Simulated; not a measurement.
# Ba2Br2F2, PBE: a self-consistent calculation at fixed positions

Program: an electronic-structure code (development build), plane waves with its own PAW datasets. The cell is strained, with displaced atoms. It was generated, and needn't be a real material.

## Input

Lengths are in Å, energies in eV and positions fractional. Keys for the starting density, mixing and convergence are left out.

```yaml
crystal:
  lattice:
    - [4.443681, 0.077138, 0.134167]
    - [0.077138, 4.514946, 0.114916]
    - [0.221459, 0.189683, 7.321603]
  atoms:
    - { symbol: Ba, position: [0.254047, 0.304747, 0.196164] }
    - { symbol: Ba, position: [0.748658, 0.762073, 0.829841] }
    - { symbol: Br, position: [0.272107, 0.292343, 0.617448] }
    - { symbol: Br, position: [0.718501, 0.720956, 0.371536] }
    - { symbol: F, position: [0.775493, 0.254487, 0.989593] }
    - { symbol: F, position: [0.281594, 0.741558, 0.991178] }
kpoints:
  mp_grid: { grid: [4, 4, 3], shift: [0.0, 0.0, 0.5] }
magnetization:
  spin_polarized: false
scf:
  occupations: { method: fermi_dirac }
  lower_state_search: "off"
hamiltonian:
  pseudopotentials: { kind: paw }
  xc: pbe
basis:
  ecutwfc: 420
```

## Result

- Free energy: -19094.4925 eV per cell, -3182.4154 eV per atom (its zero depends on the PAW datasets)
- Energy extrapolated to zero smearing: -19094.4925 eV per cell
- Valence electrons: 48
- k-points at the start of the run: 26
- Spin: not polarised

Electrons near each atom are the smooth valence density's integral over a sphere (radii in Å: Ba 1.40, Br 1.40, F 0.96). The spheres may overlap, only waves up to 11 Å⁻¹ are summed, and the values aren't ionic charges.

| Atom | Electrons |
|---|---|
| Ba 1 | 7.39 |
| Ba 2 | 7.41 |
| Br 3 | 6.14 |
| Br 4 | 6.14 |
| F 5 | 6.72 |
| F 6 | 6.75 |

Long-wave Fourier components of the smooth valence density, as its integral over the cell times exp(-iG·r), in electrons:

| h k l | d, Å | Re | Im |
|---|---|---|---|
| 0 0 1 | 7.305 | 11.2 | 0.02 |
| 0 1 0 | 4.509 | -4.21 | 0.38 |
| 1 0 0 | 4.436 | -2.01 | 0.01 |
| 0 1 1 | 3.925 | -2.62 | 2.75 |
| 1 0 1 | 3.895 | -2.71 | 1.37 |
| 0 1 -1 | 3.754 | 3.35 | -0.69 |
| 1 0 -1 | 3.696 | 3.85 | 0.72 |
| 0 0 2 | 3.652 | 5.96 | 2.48 |
| 1 1 0 | 3.214 | -2.29 | -0.16 |
| 1 -1 0 | 3.112 | 2.31 | 4.05 |
| 1 1 1 | 3.031 | 11.6 | -0.57 |
| 0 1 2 | 2.910 | -9.63 | 1.30 |
| 1 0 2 | 2.905 | -10.4 | 0.28 |
| 1 -1 1 | 2.871 | -11.4 | 1.39 |

This state isn't known to be the ground state.
